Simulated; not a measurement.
# NS2Cl6Sb, LDA: a self-consistent calculation at fixed positions

Program: an electronic-structure code (development build), plane waves with its own PAW datasets. The cell is strained, with displaced atoms. It was generated, and needn't be a real material.

## Input

Lengths are in Å, energies in eV and positions fractional. Keys for the starting density, mixing and convergence are left out.

```yaml
crystal:
  lattice:
    - [0.218586, 0.028576, 7.344622]
    - [4.792461, -4.099938, 3.799943]
    - [4.368538, 3.860541, -3.512441]
  atoms:
    - { symbol: "N", position: [0.986611, 0.5059, 0.481905] }
    - { symbol: S, position: [0.213387, 0.328452, 0.665703] }
    - { symbol: S, position: [0.808381, 0.698808, 0.338835] }
    - { symbol: Cl, position: [0.274815, 0.711592, 0.281029] }
    - { symbol: Cl, position: [0.745916, 0.300323, 0.723692] }
    - { symbol: Sb, position: [0.017576, 0.991179, 0.037251] }
    - { symbol: Cl, position: [0.224993, 0.212775, 0.176374] }
    - { symbol: Cl, position: [0.235748, 0.821596, 0.824723] }
    - { symbol: Cl, position: [0.784291, 0.153335, 0.214108] }
    - { symbol: Cl, position: [0.77057, 0.830442, 0.852376] }
kpoints:
  mp_grid: { grid: [4, 3, 3], shift: [0.5, 0.0, 0.0] }
magnetization:
  spin_polarized: false
scf:
  occupations: { method: gaussian, width: 0.0145 }
  lower_state_search: "off"
hamiltonian:
  pseudopotentials: { kind: paw }
  xc: lda
basis:
  ecutwfc: 420
```

## Result

- Free energy: -14714.1977 eV per cell, -1471.4198 eV per atom (its zero depends on the PAW datasets)
- Energy extrapolated to zero smearing: -14714.1977 eV per cell
- Valence electrons: 74
- k-points at the start of the run: 18
- Spin: not polarised

Electrons near each atom are the smooth valence density's integral over a sphere (radii in Å: N 1.02, S 1.32, Cl 1.28, Sb 1.40). The spheres may overlap, only waves up to 11 Å⁻¹ are summed, and the values aren't ionic charges.

| Atom | Electrons |
|---|---|
| N 1 | 5.67 |
| S 2 | 5.87 |
| S 3 | 6.27 |
| Cl 4 | 6.36 |
| Cl 5 | 6.12 |
| Sb 6 | 13.45 |
| Cl 7 | 6.11 |
| Cl 8 | 6.16 |
| Cl 9 | 6.22 |
| Cl 10 | 6.17 |

Long-wave Fourier components of the smooth valence density, as its integral over the cell times exp(-iG·r), in electrons:

| h k l | d, Å | Re | Im |
|---|---|---|---|
| 0 1 0 | 6.173 | 11.4 | 1.10 |
| 1 1 0 | 5.899 | 11.1 | 0.72 |
| 0 0 1 | 5.862 | 11.0 | -4.16 |
| 1 0 -1 | 5.556 | 10.9 | 2.02 |
| 1 0 0 | 5.428 | 21.4 | -1.19 |
| 1 1 -1 | 5.372 | 16.7 | 1.32 |
| 0 1 1 | 4.570 | 20.5 | -1.27 |
| 0 1 -1 | 3.990 | 19.5 | 4.47 |
| 2 1 -1 | 3.667 | 10.4 | -2.22 |
| 1 2 0 | 3.627 | 13.1 | 2.23 |
| 1 1 1 | 3.513 | 13.9 | -1.67 |
| 1 -1 -1 | 3.479 | 11.3 | 2.31 |
| 1 0 -2 | 3.351 | 14.8 | 2.88 |
| 1 2 -1 | 3.345 | 0.95 | 5.54 |

This state isn't known to be the ground state.
